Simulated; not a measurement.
# SnLiPd2, r2SCAN with spin-orbit coupling: a self-consistent calculation at fixed positions

Program: an electronic-structure code (development build), plane waves with its own PAW datasets. The cell matches entry 1538716 of the Crystallography Open Database, at 1.008 times its volume per atom.

## Input

Lengths are in Å, energies in eV and positions fractional. Keys for the starting density, mixing and convergence are left out.

```yaml
crystal:
  lattice:
    - [0.0, 3.140785, 3.140785]
    - [3.140785, 0.0, 3.140785]
    - [3.140785, 3.140785, 0.0]
  atoms:
    - { symbol: Sn, position: [0.0, 0.0, 0.0] }
    - { symbol: Li, position: [0.5, 0.5, 0.5] }
    - { symbol: Pd, position: [0.25, 0.25, 0.25] }
    - { symbol: Pd, position: [0.75, 0.75, 0.75] }
kpoints:
  mp_grid: { grid: [5, 5, 5], shift: [0.0, 0.0, 0.0] }
magnetization:
  noncollinear: true
  spin_orbit: true
scf:
  occupations: { method: fermi_dirac }
hamiltonian:
  pseudopotentials: { kind: paw_fr }
  xc: r2scan
basis:
  ecutwfc: 500
```

## Result

- Free energy: -20193.1016 eV per cell, -5048.2754 eV per atom (its zero depends on the PAW datasets)
- Energy extrapolated to zero smearing: -20193.0748 eV per cell
- Valence electrons: 53
- k-points at the start of the run: 10
- Spin: spinor wavefunctions, with every site's spin moment under 0.01 μB

Electrons near each atom are the smooth valence density's integral over a sphere (radii in Å: Sn 1.40, Li 1.40, Pd 1.40). The spheres may overlap, only waves up to 11 Å⁻¹ are summed, and the values aren't ionic charges.

| Atom | Electrons |
|---|---|
| Sn 1 | 12.45 |
| Li 2 | 2.98 |
| Pd 3 | 17.37 |
| Pd 4 | 17.37 |

Long-wave Fourier components of the smooth valence density, as its integral over the cell times exp(-iG·r), in electrons:

| h k l | d, Å | Re | Im |
|---|---|---|---|
| 0 0 1 | 3.627 | 7.33 | 0.00 |
| 0 1 0 | 3.627 | 7.33 | 0.00 |
| 1 0 0 | 3.627 | 7.33 | 0.00 |
| 1 1 1 | 3.627 | 7.33 | 0.00 |
| 0 1 1 | 3.141 | -13.8 | 0.00 |
| 1 0 1 | 3.141 | -13.8 | 0.00 |
| 1 1 0 | 3.141 | -13.8 | 0.00 |
| 0 1 -1 | 2.221 | 24.7 | 0.00 |
| 1 0 -1 | 2.221 | 24.7 | 0.00 |
| 1 1 2 | 2.221 | 24.7 | 0.00 |
| 1 2 1 | 2.221 | 24.7 | 0.00 |
| 1 -1 0 | 2.221 | 24.7 | 0.00 |
| 2 1 1 | 2.221 | 24.7 | 0.00 |
| 1 1 -1 | 1.894 | 3.38 | 0.00 |

This state isn't known to be the ground state.
